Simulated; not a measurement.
# Li2Be2B2O6, r2SCAN: a self-consistent calculation at fixed positions

Program: an electronic-structure code (development build), plane waves with its own PAW datasets. The cell is strained, with displaced atoms. It was generated, and needn't be a real material.

## Input

Lengths are in Å, energies in eV and positions fractional. Keys for the starting density, mixing and convergence are left out.

```yaml
crystal:
  lattice:
    - [4.62815, -0.010017, -0.02853]
    - [2.262569, 4.143672, 0.042792]
    - [1.784659, 1.580617, 5.431839]
  atoms:
    - { symbol: Li, position: [0.718643, 0.139872, 0.155241] }
    - { symbol: Li, position: [0.252064, 0.872668, 0.828951] }
    - { symbol: Be, position: [0.370235, 0.721291, 0.337227] }
    - { symbol: Be, position: [0.639857, 0.257163, 0.670296] }
    - { symbol: B, position: [0.077146, 0.430578, 0.282204] }
    - { symbol: B, position: [0.952791, 0.558783, 0.736271] }
    - { symbol: O, position: [0.133752, 0.6861, 0.201969] }
    - { symbol: O, position: [0.876509, 0.311581, 0.80315] }
    - { symbol: O, position: [0.371359, 0.042897, 0.278329] }
    - { symbol: O, position: [0.650949, 0.926671, 0.728861] }
    - { symbol: O, position: [0.249592, 0.598768, 0.612791] }
    - { symbol: O, position: [0.736031, 0.432813, 0.321295] }
kpoints:
  mp_grid: { grid: [5, 5, 4], shift: [0.5, 0.5, 0.5] }
magnetization:
  spin_polarized: false
scf:
  occupations: { method: fermi_dirac }
  lower_state_search: "off"
hamiltonian:
  pseudopotentials: { kind: paw }
  xc: r2scan
basis:
  ecutwfc: 500
```

## Result

- Free energy: -4334.3756 eV per cell, -361.1980 eV per atom (its zero depends on the PAW datasets)
- Energy extrapolated to zero smearing: -4334.3756 eV per cell
- Valence electrons: 52
- k-points at the start of the run: 50
- Spin: not polarised

Electrons near each atom are the smooth valence density's integral over a sphere (radii in Å: Li 1.40, Be 1.31, B 1.15, O 0.95). The spheres may overlap, only waves up to 11 Å⁻¹ are summed, and the values aren't ionic charges.

| Atom | Electrons |
|---|---|
| Li 1 | 3.89 |
| Li 2 | 3.51 |
| Be 3 | 6.00 |
| Be 4 | 4.21 |
| B 5 | 4.64 |
| B 6 | 4.94 |
| O 7 | 6.09 |
| O 8 | 6.06 |
| O 9 | 5.87 |
| O 10 | 5.88 |
| O 11 | 6.01 |
| O 12 | 5.89 |

Long-wave Fourier components of the smooth valence density, as its integral over the cell times exp(-iG·r), in electrons:

| h k l | d, Å | Re | Im |
|---|---|---|---|
| 0 0 1 | 5.421 | -4.30 | -1.37 |
| 1 0 0 | 4.029 | 1.33 | -0.03 |
| 0 1 0 | 3.967 | -3.30 | 1.61 |
| 1 1 1 | 3.837 | -0.49 | -1.68 |
| 0 1 1 | 3.770 | 3.38 | -0.22 |
| 1 1 0 | 3.688 | 1.58 | -0.29 |
| 1 0 1 | 3.467 | -1.99 | 3.57 |
| 1 0 -1 | 3.042 | 7.42 | 0.46 |
| 0 1 -1 | 2.831 | 4.70 | -2.76 |
| 1 1 2 | 2.770 | 19.2 | 1.71 |
| 0 0 2 | 2.710 | -20.9 | -0.28 |
| 0 1 2 | 2.624 | 4.04 | 1.00 |
| 1 1 -1 | 2.606 | 0.95 | -0.46 |
| 1 0 2 | 2.405 | -5.43 | -2.73 |

This state isn't known to be the ground state.
